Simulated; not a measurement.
# F3KCa, r2SCAN: a self-consistent calculation at fixed positions

Program: an electronic-structure code (development build), plane waves with its own PAW datasets. The cell is a known structure type with other elements put in, then strained and with its atoms displaced. It was generated, and needn't be a real material.

## Input

Lengths are in Å, energies in eV and positions fractional. Keys for the starting density, mixing and convergence are left out.

```yaml
crystal:
  lattice:
    - [4.377766, -0.010555, 0.006155]
    - [-0.010555, 4.373882, -0.010335]
    - [0.006155, -0.010335, 4.417261]
  atoms:
    - { symbol: F, position: [0.99589, 0.497402, 0.499771] }
    - { symbol: F, position: [0.495659, 0.998425, 0.498376] }
    - { symbol: F, position: [0.50121, 0.505642, 0.006521] }
    - { symbol: K, position: [0.003661, 0.992841, 0.993404] }
    - { symbol: Ca, position: [0.49164, 0.509578, 0.498498] }
kpoints:
  mp_grid: { grid: [4, 4, 4], shift: [0.0, 0.5, 0.0] }
magnetization:
  spin_polarized: false
scf:
  occupations: { method: fermi_dirac, width: 0.085 }
  lower_state_search: "off"
hamiltonian:
  pseudopotentials: { kind: paw }
  xc: r2scan
basis:
  ecutwfc: 500
```

## Result

- Free energy: -5803.1298 eV per cell, -1160.6260 eV per atom (its zero depends on the PAW datasets)
- Energy extrapolated to zero smearing: -5803.1298 eV per cell
- Valence electrons: 40
- k-points at the start of the run: 32
- Spin: not polarised

Electrons near each atom are the smooth valence density's integral over a sphere (radii in Å: F 0.96, K 1.40, Ca 1.40). The spheres may overlap, only waves up to 11 Å⁻¹ are summed, and the values aren't ionic charges.

| Atom | Electrons |
|---|---|
| F 1 | 6.75 |
| F 2 | 6.75 |
| F 3 | 6.75 |
| K 4 | 7.78 |
| Ca 5 | 8.78 |

Long-wave Fourier components of the smooth valence density, as its integral over the cell times exp(-iG·r), in electrons:

| h k l | d, Å | Re | Im |
|---|---|---|---|
| 0 0 1 | 4.417 | -7.15 | -0.14 |
| 1 0 0 | 4.378 | -7.12 | -0.49 |
| 0 1 0 | 4.374 | -7.11 | 0.91 |
| 0 1 -1 | 3.115 | 5.34 | -0.33 |
| 1 0 1 | 3.114 | 5.34 | 0.79 |
| 1 0 -1 | 3.105 | 5.32 | -0.31 |
| 1 -1 0 | 3.102 | 5.28 | 0.31 |
| 0 1 1 | 3.101 | 5.32 | 0.57 |
| 1 1 0 | 3.087 | 5.30 | -0.63 |
| 1 -1 1 | 2.545 | 14.5 | -0.58 |
| 1 -1 -1 | 2.532 | 14.4 | -0.55 |
| 1 1 -1 | 2.532 | 14.4 | 0.33 |
| 1 1 1 | 2.529 | 14.3 | 0.29 |
| 0 0 2 | 2.209 | 21.0 | 0.10 |

This state isn't known to be the ground state.
